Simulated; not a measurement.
# Li2Ni2Ge2O10, revPBE: a self-consistent calculation at fixed positions

Program: an electronic-structure code (development build), plane waves with its own PAW datasets. The cell is a known structure type with other elements put in, then strained and with its atoms displaced. It was generated, and needn't be a real material.

## Input

Lengths are in Å, energies in eV and positions fractional. Keys for the starting density, mixing and convergence are left out.

```yaml
crystal:
  lattice:
    - [3.83181, 3.99084, -0.043437]
    - [3.670588, -3.840371, 0.034743]
    - [3.664823, 0.136106, -6.139997]
  atoms:
    - { symbol: Li, position: [0.301574, 0.675488, 0.257553] }
    - { symbol: Li, position: [0.690257, 0.304275, 0.742844] }
    - { symbol: Ni, position: [0.994318, 0.000495, 0.000159] }
    - { symbol: Ni, position: [0.996213, 0.002946, 0.503005] }
    - { symbol: Ge, position: [0.341574, 0.631665, 0.757938] }
    - { symbol: Ge, position: [0.634784, 0.365871, 0.246497] }
    - { symbol: O, position: [0.07812, 0.941379, 0.244061] }
    - { symbol: O, position: [0.924354, 0.062164, 0.754759] }
    - { symbol: O, position: [0.688058, 0.70065, 0.149498] }
    - { symbol: O, position: [0.29653, 0.296298, 0.355648] }
    - { symbol: O, position: [0.304874, 0.291084, 0.855228] }
    - { symbol: O, position: [0.697593, 0.688002, 0.650039] }
    - { symbol: O, position: [0.233642, 0.767252, 0.948862] }
    - { symbol: O, position: [0.238623, 0.763458, 0.556785] }
    - { symbol: O, position: [0.752801, 0.237953, 0.063184] }
    - { symbol: O, position: [0.767605, 0.243463, 0.4399] }
kpoints:
  mp_grid: { grid: [4, 4, 3], shift: [0.0, 0.5, 0.0] }
magnetization:
  spin_polarized: false
scf:
  occupations: { method: fermi_dirac }
  lower_state_search: "off"
hamiltonian:
  pseudopotentials: { kind: paw }
  xc: revpbe
basis:
  ecutwfc: 420
```

## Result

- Free energy: -26372.6442 eV per cell, -1648.2903 eV per atom (its zero depends on the PAW datasets)
- Energy extrapolated to zero smearing: -26372.4548 eV per cell
- Valence electrons: 130
- k-points at the start of the run: 24
- Spin: not polarised

Electrons near each atom are the smooth valence density's integral over a sphere (radii in Å: Li 1.40, Ni 1.38, Ge 1.40, O 0.95). The spheres may overlap, only waves up to 11 Å⁻¹ are summed, and the values aren't ionic charges.

| Atom | Electrons |
|---|---|
| Li 1 | 3.62 |
| Li 2 | 3.65 |
| Ni 3 | 18.58 |
| Ni 4 | 18.57 |
| Ge 5 | 15.58 |
| Ge 6 | 16.07 |
| O 7 | 5.51 |
| O 8 | 5.56 |
| O 9 | 5.79 |
| O 10 | 5.75 |
| O 11 | 5.75 |
| O 12 | 5.64 |
| O 13 | 5.76 |
| O 14 | 5.73 |
| O 15 | 5.83 |
| O 16 | 5.69 |

Long-wave Fourier components of the smooth valence density, as its integral over the cell times exp(-iG·r), in electrons:

| h k l | d, Å | Re | Im |
|---|---|---|---|
| 0 0 1 | 6.135 | 1.06 | -0.23 |
| 1 0 1 | 5.048 | 15.9 | 1.54 |
| 1 0 0 | 5.032 | 19.8 | -0.34 |
| 0 1 0 | 4.912 | 19.0 | -0.99 |
| 0 1 1 | 4.830 | -15.8 | 0.96 |
| 1 -1 0 | 3.913 | 29.1 | 0.11 |
| 1 1 1 | 3.748 | -1.67 | 0.96 |
| 1 -1 1 | 3.329 | -21.9 | -0.93 |
| 1 0 2 | 3.295 | 53.7 | 0.46 |
| 1 0 -1 | 3.281 | -14.9 | -1.56 |
| 0 1 -1 | 3.276 | 14.6 | 0.30 |
| 1 -1 -1 | 3.269 | 22.0 | 0.52 |
| 1 1 0 | 3.218 | 63.6 | 1.29 |
| 0 1 2 | 3.204 | 52.1 | -0.39 |

This state isn't known to be the ground state.
